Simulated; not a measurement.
# Si2LuPt2, a composed functional: a self-consistent calculation at fixed positions

Program: an electronic-structure code (development build), plane waves with its own PAW datasets. The cell matches entry 1538219 of the Crystallography Open Database, at 1.036 times its volume per atom.

## Input

Lengths are in Å, energies in eV and positions fractional. Keys for the starting density, mixing and convergence are left out.

```yaml
crystal:
  lattice:
    - [0.0, 4.14442, 0.0]
    - [4.14442, 0.0, 0.0]
    - [2.07221, 2.07221, -5.029077]
  atoms:
    - { symbol: Si, position: [0.37, 0.37, 0.26] }
    - { symbol: Si, position: [0.63, 0.63, 0.74] }
    - { symbol: Lu, position: [0.0, 0.0, 0.0] }
    - { symbol: Pt, position: [0.75, 0.25, 0.5] }
    - { symbol: Pt, position: [0.25, 0.75, 0.5] }
kpoints:
  mp_grid: { grid: [3, 3, 2], shift: [0, 0, 0] }
magnetization:
  spin_polarized: false
scf:
  occupations: { method: fermi_dirac }
hamiltonian:
  pseudopotentials: { kind: paw }
  xc: { exchange: pbe, correlation: pbe, exx: { coeff: 0.219 } }
basis:
  ecutwfc: 420
```

## Result

The hybrid ran on the mesh above. Its free energy and density were then corrected to a 5×5×4 mesh, by adding the change that a PBE run showed between the two meshes.

- Free energy: -41052.7776 eV per cell, -8210.5555 eV per atom (its zero depends on the PAW datasets)
- Valence electrons: 69
- k-points at the start of the run: 8
- Spin: not polarised

Electrons near each atom are the smooth valence density's integral over a sphere (radii in Å: Si 1.40, Lu 1.40, Pt 1.40). The spheres may overlap, only waves up to 11 Å⁻¹ are summed, and the values aren't ionic charges.

| Atom | Electrons |
|---|---|
| Si 1 | 3.87 |
| Si 2 | 3.87 |
| Lu 3 | 22.69 |
| Pt 4 | 17.38 |
| Pt 5 | 17.38 |

Long-wave Fourier components of the smooth valence density, as its integral over the cell times exp(-iG·r), in electrons:

| h k l | d, Å | Re | Im |
|---|---|---|---|
| 0 0 1 | 5.029 | -8.76 | 0.00 |
| 0 1 0 | 3.832 | 16.8 | 0.00 |
| 0 1 1 | 3.832 | 16.8 | 0.00 |
| 1 0 0 | 3.832 | 16.8 | 0.00 |
| 1 0 1 | 3.832 | 16.8 | 0.00 |
| 1 1 1 | 2.930 | -2.53 | 0.00 |
| 1 -1 0 | 2.930 | -2.53 | 0.00 |
| 0 1 2 | 2.607 | 16.6 | 0.00 |
| 0 1 -1 | 2.607 | 16.6 | 0.00 |
| 1 0 2 | 2.607 | 16.6 | 0.00 |
| 1 0 -1 | 2.607 | 16.6 | 0.00 |
| 1 1 0 | 2.532 | 33.3 | 0.00 |
| 1 1 2 | 2.532 | 33.4 | 0.00 |
| 1 -1 1 | 2.532 | 33.4 | 0.00 |

This state isn't known to be the ground state.
